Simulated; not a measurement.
# Te4Cs4C8, r2SCAN: a self-consistent calculation at fixed positions

Program: an electronic-structure code (development build), plane waves with its own PAW datasets. The cell is a known structure type with other elements put in, at an estimated volume. It was generated, and needn't be a real material.

## Input

Lengths are in Å, energies in eV and positions fractional. Keys for the starting density, mixing and convergence are left out.

```yaml
crystal:
  lattice:
    - [6.768484, 0.0, 0.0]
    - [0.0, 6.387758, 0.0]
    - [-0.071107, 0.0, 9.7006]
  atoms:
    - { symbol: Te, position: [0.70539, 0.25, 0.1014] }
    - { symbol: Te, position: [0.29461, 0.75, 0.8986] }
    - { symbol: Te, position: [0.84806, 0.25, 0.73346] }
    - { symbol: Te, position: [0.15194, 0.75, 0.26654] }
    - { symbol: Cs, position: [0.0261, 0.25, 0.389] }
    - { symbol: Cs, position: [0.9739, 0.75, 0.611] }
    - { symbol: Cs, position: [0.2211, 0.25, 0.0068] }
    - { symbol: Cs, position: [0.7789, 0.75, 0.9932] }
    - { symbol: C, position: [0.3906, 0.0052, 0.58023] }
    - { symbol: C, position: [0.6094, 0.5052, 0.41977] }
    - { symbol: C, position: [0.6094, 0.9948, 0.41977] }
    - { symbol: C, position: [0.3906, 0.4948, 0.58023] }
    - { symbol: C, position: [0.4918, 0.25, 0.2978] }
    - { symbol: C, position: [0.5082, 0.75, 0.7022] }
    - { symbol: C, position: [0.4927, 0.25, 0.7169] }
    - { symbol: C, position: [0.5073, 0.75, 0.2831] }
kpoints:
  mp_grid: { grid: [3, 3, 2], shift: [0.5, 0.0, 0.0] }
magnetization:
  spin_polarized: false
scf:
  occupations: { method: fermi_dirac }
  lower_state_search: "off"
hamiltonian:
  pseudopotentials: { kind: paw }
  xc: r2scan
basis:
  ecutwfc: 500
```

## Result

- Free energy: -52704.5379 eV per cell, -3294.0336 eV per atom (its zero depends on the PAW datasets)
- Energy extrapolated to zero smearing: -52704.2961 eV per cell
- Valence electrons: 132
- k-points at the start of the run: 8
- Spin: not polarised

Electrons near each atom are the smooth valence density's integral over a sphere (radii in Å: Te 1.40, Cs 1.40, C 1.06). The spheres may overlap, only waves up to 11 Å⁻¹ are summed, and the values aren't ionic charges.

| Atom | Electrons |
|---|---|
| Te 1 | 14.10 |
| Te 2 | 14.10 |
| Te 3 | 14.04 |
| Te 4 | 14.04 |
| Cs 5 | 6.72 |
| Cs 6 | 6.72 |
| Cs 7 | 6.73 |
| Cs 8 | 6.73 |
| C 9 | 3.04 |
| C 10 | 3.04 |
| C 11 | 3.04 |
| C 12 | 3.04 |
| C 13 | 3.11 |
| C 14 | 3.11 |
| C 15 | 3.08 |
| C 16 | 3.08 |

Long-wave Fourier components of the smooth valence density, as its integral over the cell times exp(-iG·r), in electrons:

| h k l | d, Å | Re | Im |
|---|---|---|---|
| 0 0 1 | 9.701 | 7.71 | 0.00 |
| 1 0 0 | 6.768 | -0.48 | 0.00 |
| 1 0 -1 | 5.570 | 1.80 | 0.00 |
| 1 0 1 | 5.532 | -6.47 | 0.00 |
| 0 1 1 | 5.335 | 2.49 | 0.00 |
| 0 1 -1 | 5.335 | -2.49 | 0.00 |
| 0 0 2 | 4.850 | -8.50 | 0.00 |
| 1 1 0 | 4.646 | 31.0 | 0.00 |
| 1 -1 0 | 4.646 | -31.0 | 0.00 |
| 1 1 -1 | 4.198 | -2.67 | 0.00 |
| 1 -1 -1 | 4.198 | 2.67 | 0.00 |
| 1 1 1 | 4.182 | 19.2 | 0.00 |
| 1 -1 1 | 4.182 | -19.2 | 0.00 |
| 1 0 -2 | 3.956 | -26.3 | 0.00 |

This state isn't known to be the ground state.
